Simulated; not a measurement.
# Ba2PAg2, r2SCAN: a self-consistent calculation at fixed positions

Program: an electronic-structure code (development build), plane waves with its own PAW datasets. The cell is a crystal's, with a point defect. It was generated, and needn't be a real material.

## Input

Lengths are in Å, energies in eV and positions fractional. Keys for the starting density, mixing and convergence are left out.

```yaml
crystal:
  lattice:
    - [2.281618, 3.748678, -0.081636]
    - [-2.259331, 3.735811, 0.013409]
    - [-0.186622, -0.077344, 8.682745]
  atoms:
    - { symbol: Ba, position: [0.984197, 0.963451, 0.010985] }
    - { symbol: Ba, position: [0.972091, 0.086406, 0.504442] }
    - { symbol: P, position: [0.652288, 0.727622, 0.688362] }
    - { symbol: Ag, position: [0.335303, 0.344773, 0.761435] }
    - { symbol: Ag, position: [0.724626, 0.619739, 0.274654] }
kpoints:
  mp_grid: { grid: [5, 5, 2], shift: [0.0, 0.5, 0.5] }
magnetization:
  spin_polarized: false
scf:
  occupations: { method: cold, width: 0.0168 }
  lower_state_search: "off"
hamiltonian:
  pseudopotentials: { kind: paw }
  xc: r2scan
basis:
  ecutwfc: 500
```

## Result

- Free energy: -27897.7555 eV per cell, -5579.5511 eV per atom (its zero depends on the PAW datasets)
- Energy extrapolated to zero smearing: -27897.7554 eV per cell
- Valence electrons: 63
- k-points at the start of the run: 25
- Spin: not polarised

Electrons near each atom are the smooth valence density's integral over a sphere (radii in Å: Ba 1.40, P 1.39, Ag 1.40). The spheres may overlap, only waves up to 11 Å⁻¹ are summed, and the values aren't ionic charges.

| Atom | Electrons |
|---|---|
| Ba 1 | 7.36 |
| Ba 2 | 7.48 |
| P 3 | 4.53 |
| Ag 4 | 18.16 |
| Ag 5 | 18.09 |

Long-wave Fourier components of the smooth valence density, as its integral over the cell times exp(-iG·r), in electrons:

| h k l | d, Å | Re | Im |
|---|---|---|---|
| 0 0 1 | 8.676 | -3.25 | 3.95 |
| 0 0 2 | 4.338 | -21.2 | 3.55 |
| 1 0 0 | 3.889 | -1.61 | 5.60 |
| 0 1 0 | 3.871 | -10.3 | -0.74 |
| 1 1 0 | 3.742 | -7.27 | -0.96 |
| 1 0 -1 | 3.611 | -23.7 | 2.29 |
| 0 1 1 | 3.571 | 20.6 | 1.89 |
| 0 1 -1 | 3.500 | -17.3 | -1.89 |
| 1 0 1 | 3.490 | 24.0 | -10.5 |
| 1 1 -1 | 3.458 | 23.6 | 6.23 |
| 1 1 1 | 3.414 | -20.6 | 6.26 |
| 1 0 -2 | 2.964 | 16.6 | 0.26 |
| 0 1 2 | 2.928 | 21.8 | -4.16 |
| 0 0 3 | 2.892 | 4.21 | -1.86 |

This state isn't known to be the ground state.
